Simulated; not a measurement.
# S2KPt2, r2SCAN: a self-consistent calculation at fixed positions

Program: an electronic-structure code (development build), plane waves with its own PAW datasets. The cell is a known structure type with other elements put in, then strained and with its atoms displaced. It was generated, and needn't be a real material.

## Input

Lengths are in Å, energies in eV and positions fractional. Keys for the starting density, mixing and convergence are left out.

```yaml
crystal:
  lattice:
    - [0.029573, 3.86957, -0.018791]
    - [3.84709, 0.029573, 0.038697]
    - [1.872855, 1.981367, -6.628392]
  atoms:
    - { symbol: S, position: [0.322112, 0.347262, 0.293317] }
    - { symbol: S, position: [0.661128, 0.608275, 0.712375] }
    - { symbol: K, position: [0.040443, 0.036112, 0.02054] }
    - { symbol: Pt, position: [0.71905, 0.166056, 0.508178] }
    - { symbol: Pt, position: [0.196989, 0.723155, 0.511048] }
kpoints:
  mp_grid: { grid: [5, 5, 3], shift: [0.5, 0.0, 0.0] }
magnetization:
  spin_polarized: false
scf:
  occupations: { method: fermi_dirac, width: 0.0588 }
  lower_state_search: "off"
hamiltonian:
  pseudopotentials: { kind: paw }
  xc: r2scan
basis:
  ecutwfc: 500
```

## Result

- Free energy: -28428.0193 eV per cell, -5685.6039 eV per atom (its zero depends on the PAW datasets)
- Energy extrapolated to zero smearing: -28427.9941 eV per cell
- Valence electrons: 57
- k-points at the start of the run: 38
- Spin: not polarised

Electrons near each atom are the smooth valence density's integral over a sphere (radii in Å: S 1.32, K 1.40, Pt 1.40). The spheres may overlap, only waves up to 11 Å⁻¹ are summed, and the values aren't ionic charges.

| Atom | Electrons |
|---|---|
| S 1 | 5.61 |
| S 2 | 5.83 |
| K 3 | 7.85 |
| Pt 4 | 17.40 |
| Pt 5 | 17.50 |

Long-wave Fourier components of the smooth valence density, as its integral over the cell times exp(-iG·r), in electrons:

| h k l | d, Å | Re | Im |
|---|---|---|---|
| 0 0 1 | 6.637 | -27.0 | 0.98 |
| 1 0 1 | 3.724 | -1.14 | -2.71 |
| 0 1 0 | 3.714 | 5.37 | -0.48 |
| 1 0 0 | 3.705 | 4.07 | -1.26 |
| 0 1 1 | 3.675 | -2.78 | -3.87 |
| 0 0 2 | 3.319 | 23.3 | -4.10 |
| 0 1 -1 | 2.932 | 5.74 | -1.24 |
| 1 0 2 | 2.927 | 9.45 | -2.14 |
| 1 0 -1 | 2.898 | 7.83 | -0.81 |
| 0 1 2 | 2.874 | 12.7 | -0.83 |
| 1 1 1 | 2.749 | -8.71 | -12.3 |
| 1 -1 0 | 2.707 | -10.2 | 1.12 |
| 1 1 0 | 2.546 | 17.6 | 8.35 |
| 1 1 2 | 2.533 | 18.3 | 5.56 |

This state isn't known to be the ground state.
